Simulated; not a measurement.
# Re4N8, a composed functional: a self-consistent calculation at fixed positions

Program: an electronic-structure code (development build), plane waves with its own PAW datasets. The cell is disordered. It was generated, and needn't be a real material.

## Input

Lengths are in Å, energies in eV and positions fractional. Keys for the starting density, mixing and convergence are left out.

```yaml
crystal:
  lattice:
    - [5.252555, 0.273002, 0.032245]
    - [0.300749, 5.023979, 0.544714]
    - [0.45068, 0.329716, 4.456443]
  atoms:
    - { symbol: Re, position: [0.839845, 0.790358, 0.797167] }
    - { symbol: Re, position: [0.554572, 0.014166, 0.238685] }
    - { symbol: Re, position: [0.326198, 0.893303, 0.788721] }
    - { symbol: Re, position: [0.095246, 0.380627, 0.551677] }
    - { symbol: "N", position: [0.951616, 0.78167, 0.277375] }
    - { symbol: "N", position: [0.246115, 0.481813, 0.000446] }
    - { symbol: "N", position: [0.908953, 0.089751, 0.384506] }
    - { symbol: "N", position: [0.277529, 0.715113, 0.273103] }
    - { symbol: "N", position: [0.760798, 0.268751, 0.867976] }
    - { symbol: "N", position: [0.041026, 0.15318, 0.023953] }
    - { symbol: "N", position: [0.465436, 0.350028, 0.743778] }
    - { symbol: "N", position: [0.562337, 0.509406, 0.031374] }
kpoints:
  mp_grid: { grid: [4, 4, 4], shift: [0.5, 0.0, 0.5] }
magnetization:
  spin_polarized: false
scf:
  occupations: { method: fermi_dirac }
  lower_state_search: "off"
hamiltonian:
  pseudopotentials: { kind: paw }
  xc: { exchange: r2scan, correlation: pbesol }
basis:
  ecutwfc: 500
```

## Result

- Free energy: -46632.4941 eV per cell, -3886.0412 eV per atom (its zero depends on the PAW datasets)
- Energy extrapolated to zero smearing: -46632.3745 eV per cell
- Valence electrons: 100
- k-points at the start of the run: 32
- Spin: not polarised

Electrons near each atom are the smooth valence density's integral over a sphere (radii in Å: Re 1.40, N 1.02). The spheres may overlap, only waves up to 11 Å⁻¹ are summed, and the values aren't ionic charges.

| Atom | Electrons |
|---|---|
| Re 1 | 13.80 |
| Re 2 | 13.80 |
| Re 3 | 13.96 |
| Re 4 | 13.81 |
| N 5 | 4.90 |
| N 6 | 4.84 |
| N 7 | 4.99 |
| N 8 | 4.91 |
| N 9 | 4.98 |
| N 10 | 4.90 |
| N 11 | 4.86 |
| N 12 | 4.85 |

Long-wave Fourier components of the smooth valence density, as the integral over the cell of the density times exp(-iG·r), in electrons:

| h k l | d, Å | Re | Im |
|---|---|---|---|
| 1 0 0 | 5.205 | 2.77 | -4.24 |
| 0 1 0 | 4.953 | 9.83 | 4.36 |
| 0 0 1 | 4.395 | 6.40 | 8.75 |
| 1 1 0 | 3.768 | -7.45 | 5.30 |
| 0 1 1 | 3.617 | -0.15 | -0.88 |
| 1 0 1 | 3.521 | -7.22 | 7.77 |
| 1 -1 0 | 3.432 | -5.25 | 8.34 |
| 1 0 -1 | 3.216 | -11.2 | -0.19 |
| 1 1 1 | 3.193 | 15.3 | -2.45 |
| 0 1 -1 | 3.034 | 3.40 | 9.60 |
| 1 -1 -1 | 2.789 | -3.53 | -12.5 |
| 1 -1 1 | 2.628 | 10.6 | 0.55 |
| 1 1 -1 | 2.614 | 2.24 | 0.15 |
| 2 0 0 | 2.603 | 3.17 | 4.12 |

This state isn't known to be the ground state.
